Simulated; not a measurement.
# BaNd2NiO5, PBE: a self-consistent calculation at fixed positions

Program: an electronic-structure code (development build), plane waves with its own PAW datasets. The cell is a known structure type with other elements put in, then strained and with its atoms displaced. It was generated, and needn't be a real material.

## Input

Lengths are in Å, energies in eV and positions fractional. Keys for the starting density, mixing and convergence are left out.

```yaml
crystal:
  lattice:
    - [-0.092621, 6.017502, 0.029598]
    - [3.780912, -0.059217, -0.039774]
    - [1.90577, 2.949823, -5.908697]
  atoms:
    - { symbol: Ba, position: [0.026928, 0.997218, 0.007353] }
    - { symbol: Nd, position: [0.648656, 0.218273, 0.581991] }
    - { symbol: Nd, position: [0.261007, 0.805345, 0.438102] }
    - { symbol: Ni, position: [0.480111, 0.501562, 0.016269] }
    - { symbol: O, position: [0.48826, 0.003774, 0.999265] }
    - { symbol: O, position: [0.13966, 0.382693, 0.283603] }
    - { symbol: O, position: [0.571921, 0.363069, 0.290683] }
    - { symbol: O, position: [0.899355, 0.662833, 0.713875] }
    - { symbol: O, position: [0.411746, 0.636015, 0.694844] }
kpoints:
  mp_grid: { grid: [4, 5, 3], shift: [0.0, 0.0, 0.5] }
magnetization:
  spin_polarized: false
scf:
  occupations: { method: fermi_dirac }
  lower_state_search: "off"
hamiltonian:
  pseudopotentials: { kind: paw }
  xc: pbe
basis:
  ecutwfc: 420
```

## Result

- Free energy: -29294.8062 eV per cell, -3254.9785 eV per atom (its zero depends on the PAW datasets)
- Energy extrapolated to zero smearing: -29294.2909 eV per cell
- Valence electrons: 86
- k-points at the start of the run: 31
- Spin: not polarised

Electrons near each atom are the smooth valence density's integral over a sphere (radii in Å: Ba 1.40, Nd 1.40, Ni 1.38, O 0.95). The spheres may overlap, only waves up to 11 Å⁻¹ are summed, and the values aren't ionic charges.

| Atom | Electrons |
|---|---|
| Ba 1 | 7.37 |
| Nd 2 | 11.72 |
| Nd 3 | 11.77 |
| Ni 4 | 18.03 |
| O 5 | 5.69 |
| O 6 | 5.62 |
| O 7 | 5.65 |
| O 8 | 5.59 |
| O 9 | 5.69 |

Long-wave Fourier components of the smooth valence density, as its integral over the cell times exp(-iG·r), in electrons:

| h k l | d, Å | Re | Im |
|---|---|---|---|
| 0 0 1 | 5.902 | 3.56 | -0.89 |
| 1 0 0 | 5.380 | -23.7 | -7.14 |
| 1 0 1 | 5.339 | -18.4 | -0.83 |
| 0 1 1 | 3.621 | -13.5 | 1.60 |
| 0 1 0 | 3.578 | -13.6 | 0.66 |
| 1 0 -1 | 3.307 | -1.56 | -1.05 |
| 1 0 2 | 3.279 | -6.70 | 1.81 |
| 1 -1 0 | 3.245 | 2.06 | -4.26 |
| 1 1 1 | 3.156 | 0.48 | -2.99 |
| 2 0 1 | 3.008 | 14.7 | 8.42 |
| 0 0 2 | 2.951 | 13.4 | -4.80 |
| 1 -1 -1 | 2.872 | 20.5 | 6.57 |
| 1 -1 1 | 2.817 | 22.3 | 2.03 |
| 1 1 2 | 2.798 | 22.8 | -4.39 |

This state isn't known to be the ground state.
